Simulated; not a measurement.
# Bi2O2I, PBE with spin-orbit coupling: a self-consistent calculation at fixed positions

Program: an electronic-structure code (development build), plane waves with its own PAW datasets. The cell is a crystal's, with a point defect. It was generated, and needn't be a real material.

## Input

Lengths are in Å, energies in eV and positions fractional. Keys for the starting density, mixing and convergence are left out.

```yaml
crystal:
  lattice:
    - [4.049025, -0.048736, -0.02267]
    - [-0.048736, 4.142516, -0.012343]
    - [-0.051672, -0.028133, 9.073579]
  atoms:
    - { symbol: Bi, position: [0.007268, 0.548229, 0.136215] }
    - { symbol: Bi, position: [0.532775, 0.979628, 0.852584] }
    - { symbol: O, position: [0.087066, 0.051705, 0.994743] }
    - { symbol: O, position: [0.596469, 0.527853, 0.007704] }
    - { symbol: I, position: [0.512968, 0.996987, 0.353409] }
kpoints:
  mp_grid: { grid: [5, 4, 2], shift: [0.5, 0.0, 0.5] }
magnetization:
  noncollinear: true
  spin_orbit: true
scf:
  occupations: { method: fermi_dirac, width: 0.0345 }
hamiltonian:
  pseudopotentials: { kind: paw_fr }
  xc: pbe
basis:
  ecutwfc: 420
```

## Result

- Free energy: -33525.5246 eV per cell, -6705.1049 eV per atom (its zero depends on the PAW datasets)
- Energy extrapolated to zero smearing: -33525.5183 eV per cell
- Valence electrons: 59
- k-points at the start of the run: 20
- Spin: spinor wavefunctions, with every site's spin moment under 0.01 μB

Electrons near each atom are the smooth valence density's integral over a sphere (radii in Å: Bi 1.40, O 0.95, I 1.40). The spheres may overlap, only waves up to 11 Å⁻¹ are summed, and the values aren't ionic charges.

| Atom | Electrons |
|---|---|
| Bi 1 | 12.74 |
| Bi 2 | 12.68 |
| O 3 | 5.54 |
| O 4 | 5.63 |
| I 5 | 15.08 |

Long-wave Fourier components of the smooth valence density, as its integral over the cell times exp(-iG·r), in electrons:

| h k l | d, Å | Re | Im |
|---|---|---|---|
| 0 0 1 | 9.073 | 19.2 | -12.2 |
| 0 0 2 | 4.537 | 2.59 | 12.4 |
| 0 1 0 | 4.142 | 12.9 | 3.84 |
| 1 0 0 | 4.048 | -12.3 | 2.88 |
| 0 1 -1 | 3.777 | -9.19 | -3.66 |
| 0 1 1 | 3.759 | -6.22 | 7.07 |
| 1 0 -1 | 3.712 | 8.87 | 5.39 |
| 1 0 1 | 3.681 | 6.90 | -4.29 |
| 0 1 -2 | 3.068 | -5.49 | -27.3 |
| 0 1 2 | 3.049 | -2.68 | 24.4 |
| 1 0 -2 | 3.038 | 6.43 | 24.1 |
| 0 0 3 | 3.024 | 4.22 | -5.34 |
| 1 0 2 | 3.003 | 1.56 | -24.6 |
| 1 -1 0 | 2.930 | -16.2 | -1.21 |

This state isn't known to be the ground state.
